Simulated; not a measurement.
# BrLuO4Bi2, a composed functional: a self-consistent calculation at fixed positions

Program: an electronic-structure code (development build), plane waves with its own PAW datasets. The cell is a known structure type with other elements put in, at an estimated volume. It was generated, and needn't be a real material.

## Input

Lengths are in Å, energies in eV and positions fractional. Keys for the starting density, mixing and convergence are left out.

```yaml
crystal:
  lattice:
    - [3.835851, 0.0, 0.0]
    - [0.0, 3.835851, 0.0]
    - [0.0, 0.0, 8.885304]
  atoms:
    - { symbol: Br, position: [0.0, 0.0, 0.5] }
    - { symbol: Lu, position: [0.0, 0.0, 0.0] }
    - { symbol: O, position: [0.5, 0.0, 0.848] }
    - { symbol: O, position: [0.0, 0.5, 0.848] }
    - { symbol: O, position: [0.5, 0.0, 0.152] }
    - { symbol: O, position: [0.0, 0.5, 0.152] }
    - { symbol: Bi, position: [0.5, 0.5, 0.7193] }
    - { symbol: Bi, position: [0.5, 0.5, 0.2807] }
kpoints:
  mp_grid: { grid: [3, 3, 1], shift: [0, 0, 0] }
magnetization:
  spin_polarized: false
scf:
  occupations: { method: fermi_dirac, width: 0.1217 }
hamiltonian:
  pseudopotentials: { kind: paw }
  xc: { exchange: pbe, correlation: pbe, exx: { coeff: 0.107 } }
basis:
  ecutwfc: 420
```

## Result

The hybrid ran on the mesh above. Its free energy and density were then corrected to a 5×5×2 mesh, by adding the change that a PBE run showed between the two meshes.

- Free energy: -44583.9087 eV per cell, -5572.9886 eV per atom (its zero depends on the PAW datasets)
- Valence electrons: 86
- k-points at the start of the run: 3
- Spin: not polarised

Electrons near each atom are the smooth valence density's integral over a sphere (radii in Å: Br 1.40, Lu 1.40, O 0.95, Bi 1.40). The spheres may overlap, only waves up to 11 Å⁻¹ are summed, and the values aren't ionic charges.

| Atom | Electrons |
|---|---|
| Br 1 | 6.12 |
| Lu 2 | 22.93 |
| O 3 | 5.72 |
| O 4 | 5.72 |
| O 5 | 5.72 |
| O 6 | 5.72 |
| Bi 7 | 12.74 |
| Bi 8 | 12.74 |

Long-wave Fourier components of the smooth valence density, as its integral over the cell times exp(-iG·r), in electrons:

| h k l | d, Å | Re | Im |
|---|---|---|---|
| 0 0 1 | 8.885 | 25.6 | 0.00 |
| 0 0 2 | 4.443 | -1.71 | 0.00 |
| 0 1 0 | 3.836 | 4.19 | 0.00 |
| 1 0 0 | 3.836 | 4.19 | 0.00 |
| 0 1 1 | 3.522 | 18.6 | 0.00 |
| 0 1 -1 | 3.522 | 18.6 | 0.00 |
| 1 0 1 | 3.522 | 18.6 | 0.00 |
| 1 0 -1 | 3.522 | 18.6 | 0.00 |
| 0 0 3 | 2.962 | 5.47 | 0.00 |
| 0 1 2 | 2.903 | 33.6 | 0.00 |
| 0 1 -2 | 2.903 | 33.6 | 0.00 |
| 1 0 2 | 2.903 | 33.6 | 0.00 |
| 1 0 -2 | 2.903 | 33.6 | 0.00 |
| 1 1 0 | 2.712 | 15.6 | 0.00 |

This state isn't known to be the ground state.
